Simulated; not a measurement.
# Mo6KS8, r2SCAN: a self-consistent calculation at fixed positions

Program: an electronic-structure code (development build), plane waves with its own PAW datasets. The cell is a known structure type with other elements put in, at an estimated volume. It was generated, and needn't be a real material.

## Input

Lengths are in Å, energies in eV and positions fractional. Keys for the starting density, mixing and convergence are left out.

```yaml
crystal:
  lattice:
    - [4.680641, 2.702371, 3.819358]
    - [-4.680641, 2.702371, 3.819358]
    - [0.0, -5.404742, 3.819358]
  atoms:
    - { symbol: Mo, position: [0.4154, 0.5592, 0.2329] }
    - { symbol: Mo, position: [0.2329, 0.4154, 0.5592] }
    - { symbol: Mo, position: [0.5592, 0.2329, 0.4154] }
    - { symbol: Mo, position: [0.5846, 0.4408, 0.7671] }
    - { symbol: Mo, position: [0.7671, 0.5846, 0.4408] }
    - { symbol: Mo, position: [0.4408, 0.7671, 0.5846] }
    - { symbol: K, position: [0.0, 0.0, 0.0] }
    - { symbol: S, position: [0.7559, 0.3755, 0.1187] }
    - { symbol: S, position: [0.1187, 0.7559, 0.3755] }
    - { symbol: S, position: [0.3755, 0.1187, 0.7559] }
    - { symbol: S, position: [0.2441, 0.6245, 0.8813] }
    - { symbol: S, position: [0.8813, 0.2441, 0.6245] }
    - { symbol: S, position: [0.6245, 0.8813, 0.2441] }
    - { symbol: S, position: [0.2288, 0.2288, 0.2288] }
    - { symbol: S, position: [0.7712, 0.7712, 0.7712] }
kpoints:
  mp_grid: { grid: [3, 3, 3], shift: [0.5, 0.5, 0.5] }
magnetization:
  spin_polarized: false
scf:
  occupations: { method: methfessel_paxton, width: 0.0138 }
  lower_state_search: "off"
hamiltonian:
  pseudopotentials: { kind: paw }
  xc: r2scan
basis:
  ecutwfc: 500
```

## Result

- Free energy: -38606.2123 eV per cell, -2573.7475 eV per atom (its zero depends on the PAW datasets)
- Energy extrapolated to zero smearing: -38606.2122 eV per cell
- Valence electrons: 141
- k-points at the start of the run: 6
- Spin: not polarised

Electrons near each atom are the smooth valence density's integral over a sphere (radii in Å: Mo 1.40, K 1.40, S 1.32). The spheres may overlap, only waves up to 11 Å⁻¹ are summed, and the values aren't ionic charges.

| Atom | Electrons |
|---|---|
| Mo 1 | 12.76 |
| Mo 2 | 12.76 |
| Mo 3 | 12.76 |
| Mo 4 | 12.76 |
| Mo 5 | 12.76 |
| Mo 6 | 12.76 |
| K 7 | 8.01 |
| S 8 | 5.38 |
| S 9 | 5.38 |
| S 10 | 5.38 |
| S 11 | 5.38 |
| S 12 | 5.38 |
| S 13 | 5.38 |
| S 14 | 5.41 |
| S 15 | 5.41 |

Long-wave Fourier components of the smooth valence density, as its integral over the cell times exp(-iG·r), in electrons:

| h k l | d, Å | Re | Im |
|---|---|---|---|
| 1 0 0 | 6.618 | -31.3 | 0.00 |
| 0 0 1 | 6.618 | -31.3 | 0.00 |
| 0 1 0 | 6.618 | -31.3 | 0.00 |
| 0 1 -1 | 4.681 | 15.6 | 0.00 |
| 1 0 -1 | 4.681 | 15.6 | 0.00 |
| 1 -1 0 | 4.681 | 15.6 | 0.00 |
| 0 1 1 | 4.679 | 15.9 | 0.00 |
| 1 0 1 | 4.679 | 15.9 | 0.00 |
| 1 1 0 | 4.679 | 15.9 | 0.00 |
| 1 1 -1 | 3.821 | 7.59 | 0.00 |
| 1 -1 1 | 3.821 | 7.59 | 0.00 |
| 1 -1 -1 | 3.821 | 7.59 | 0.00 |
| 1 1 1 | 3.819 | 17.7 | 0.00 |
| 2 0 0 | 3.309 | -1.70 | 0.00 |

This state isn't known to be the ground state.
